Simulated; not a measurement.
# B4Sc2, PBEsol: a self-consistent calculation at fixed positions

Program: an electronic-structure code (development build), plane waves with its own PAW datasets. The cell is a known structure type with other elements put in, at an estimated volume. It was generated, and needn't be a real material.

## Input

Lengths are in Å, energies in eV and positions fractional. Keys for the starting density, mixing and convergence are left out.

```yaml
crystal:
  lattice:
    - [3.156756, 0.0, 0.0]
    - [1.578378, -6.262791, 0.0]
    - [0.0, 0.0, -3.130106]
  atoms:
    - { symbol: B, position: [0.441, 0.118, 0.75] }
    - { symbol: B, position: [0.559, 0.882, 0.25] }
    - { symbol: Sc, position: [0.106, 0.788, 0.75] }
    - { symbol: Sc, position: [0.894, 0.212, 0.25] }
    - { symbol: B, position: [0.75, 0.5, 0.75] }
    - { symbol: B, position: [0.25, 0.5, 0.25] }
kpoints:
  mp_grid: { grid: [6, 3, 6], shift: [0.5, 0.0, 0.5] }
magnetization:
  spin_polarized: false
scf:
  occupations: { method: fermi_dirac }
  lower_state_search: "off"
hamiltonian:
  pseudopotentials: { kind: paw }
  xc: pbesol
basis:
  ecutwfc: 420
```

## Result

- Free energy: -4829.4725 eV per cell, -804.9121 eV per atom (its zero depends on the PAW datasets)
- Energy extrapolated to zero smearing: -4829.4026 eV per cell
- Valence electrons: 34
- k-points at the start of the run: 27
- Spin: not polarised

Electrons near each atom are the smooth valence density's integral over a sphere (radii in Å: B 1.15, Sc 1.40). The spheres may overlap, only waves up to 11 Å⁻¹ are summed, and the values aren't ionic charges.

| Atom | Electrons |
|---|---|
| B 1 | 2.78 |
| B 2 | 2.78 |
| Sc 3 | 10.29 |
| Sc 4 | 10.29 |
| B 5 | 2.58 |
| B 6 | 2.58 |

Long-wave Fourier components of the smooth valence density, as its integral over the cell times exp(-iG·r), in electrons:

| h k l | d, Å | Re | Im |
|---|---|---|---|
| 0 1 0 | 6.263 | 3.23 | 0.00 |
| 0 2 0 | 3.131 | -8.79 | 0.00 |
| 1 0 0 | 3.061 | 7.63 | 0.00 |
| 1 1 0 | 3.061 | 7.63 | 0.00 |
| 0 1 1 | 2.800 | -9.98 | 0.00 |
| 0 1 -1 | 2.800 | 9.98 | 0.00 |
| 1 2 0 | 2.518 | -5.26 | 0.00 |
| 1 -1 0 | 2.518 | -5.27 | 0.00 |
| 0 2 1 | 2.214 | -2.92 | 0.00 |
| 0 2 -1 | 2.214 | 2.92 | 0.00 |
| 1 0 1 | 2.188 | 4.95 | 0.00 |
| 1 0 -1 | 2.188 | -4.95 | 0.00 |
| 1 1 1 | 2.188 | -4.95 | 0.00 |
| 1 1 -1 | 2.188 | 4.95 | 0.00 |

This state isn't known to be the ground state.
